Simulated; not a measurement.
# Os4Zr4Ge4, r2SCAN: a self-consistent calculation at fixed positions

Program: an electronic-structure code (development build), plane waves with its own PAW datasets. The cell is a known structure type with other elements put in, then strained and with its atoms displaced. It was generated, and needn't be a real material.

## Input

Lengths are in Å, energies in eV and positions fractional. Keys for the starting density, mixing and convergence are left out.

```yaml
crystal:
  lattice:
    - [6.402764, -0.081527, 0.087694]
    - [-0.048218, 3.850113, -0.000891]
    - [0.100223, -0.001722, 7.426034]
  atoms:
    - { symbol: Os, position: [0.133214, 0.228374, 0.08486] }
    - { symbol: Os, position: [0.349679, 0.755042, 0.555197] }
    - { symbol: Os, position: [0.650535, 0.181, 0.410889] }
    - { symbol: Os, position: [0.876956, 0.749439, 0.927318] }
    - { symbol: Zr, position: [0.040629, 0.200635, 0.65176] }
    - { symbol: Zr, position: [0.46516, 0.738696, 0.153021] }
    - { symbol: Zr, position: [0.567215, 0.194925, 0.824649] }
    - { symbol: Zr, position: [0.971297, 0.804112, 0.328167] }
    - { symbol: Ge, position: [0.224309, 0.259698, 0.352314] }
    - { symbol: Ge, position: [0.240625, 0.727066, 0.894759] }
    - { symbol: Ge, position: [0.756008, 0.173219, 0.127423] }
    - { symbol: Ge, position: [0.759577, 0.818389, 0.62772] }
kpoints:
  mp_grid: { grid: [3, 5, 3], shift: [0.5, 0.5, 0.5] }
magnetization:
  spin_polarized: false
scf:
  occupations: { method: fermi_dirac }
  lower_state_search: "off"
hamiltonian:
  pseudopotentials: { kind: paw }
  xc: r2scan
basis:
  ecutwfc: 500
```

## Result

- Free energy: -79580.0424 eV per cell, -6631.6702 eV per atom (its zero depends on the PAW datasets)
- Energy extrapolated to zero smearing: -79579.9075 eV per cell
- Valence electrons: 168
- k-points at the start of the run: 23
- Spin: not polarised

Electrons near each atom are the smooth valence density's integral over a sphere (radii in Å: Os 1.40, Zr 1.40, Ge 1.40). The spheres may overlap, only waves up to 11 Å⁻¹ are summed, and the values aren't ionic charges.

| Atom | Electrons |
|---|---|
| Os 1 | 15.63 |
| Os 2 | 15.04 |
| Os 3 | 15.35 |
| Os 4 | 15.33 |
| Zr 5 | 10.47 |
| Zr 6 | 10.37 |
| Zr 7 | 10.34 |
| Zr 8 | 10.69 |
| Ge 9 | 14.35 |
| Ge 10 | 13.87 |
| Ge 11 | 14.29 |
| Ge 12 | 14.16 |

Long-wave Fourier components of the smooth valence density, as its integral over the cell times exp(-iG·r), in electrons:

| h k l | d, Å | Re | Im |
|---|---|---|---|
| 0 0 1 | 7.424 | 1.77 | -6.13 |
| 1 0 0 | 6.399 | 7.74 | 0.75 |
| 1 0 1 | 4.914 | 6.88 | -1.05 |
| 1 0 -1 | 4.783 | 13.8 | 0.21 |
| 0 1 0 | 3.849 | 21.1 | 1.71 |
| 0 0 2 | 3.712 | 10.7 | -0.62 |
| 0 1 1 | 3.417 | -28.9 | 0.25 |
| 0 1 -1 | 3.417 | 19.2 | 3.34 |
| 1 -1 0 | 3.336 | -1.11 | 16.0 |
| 1 1 0 | 3.262 | 3.23 | 12.5 |
| 1 0 2 | 3.249 | 9.49 | -3.55 |
| 2 0 0 | 3.200 | -25.0 | -5.34 |
| 1 0 -2 | 3.174 | -9.18 | -3.50 |
| 1 -1 1 | 3.059 | 1.06 | -6.51 |

This state isn't known to be the ground state.
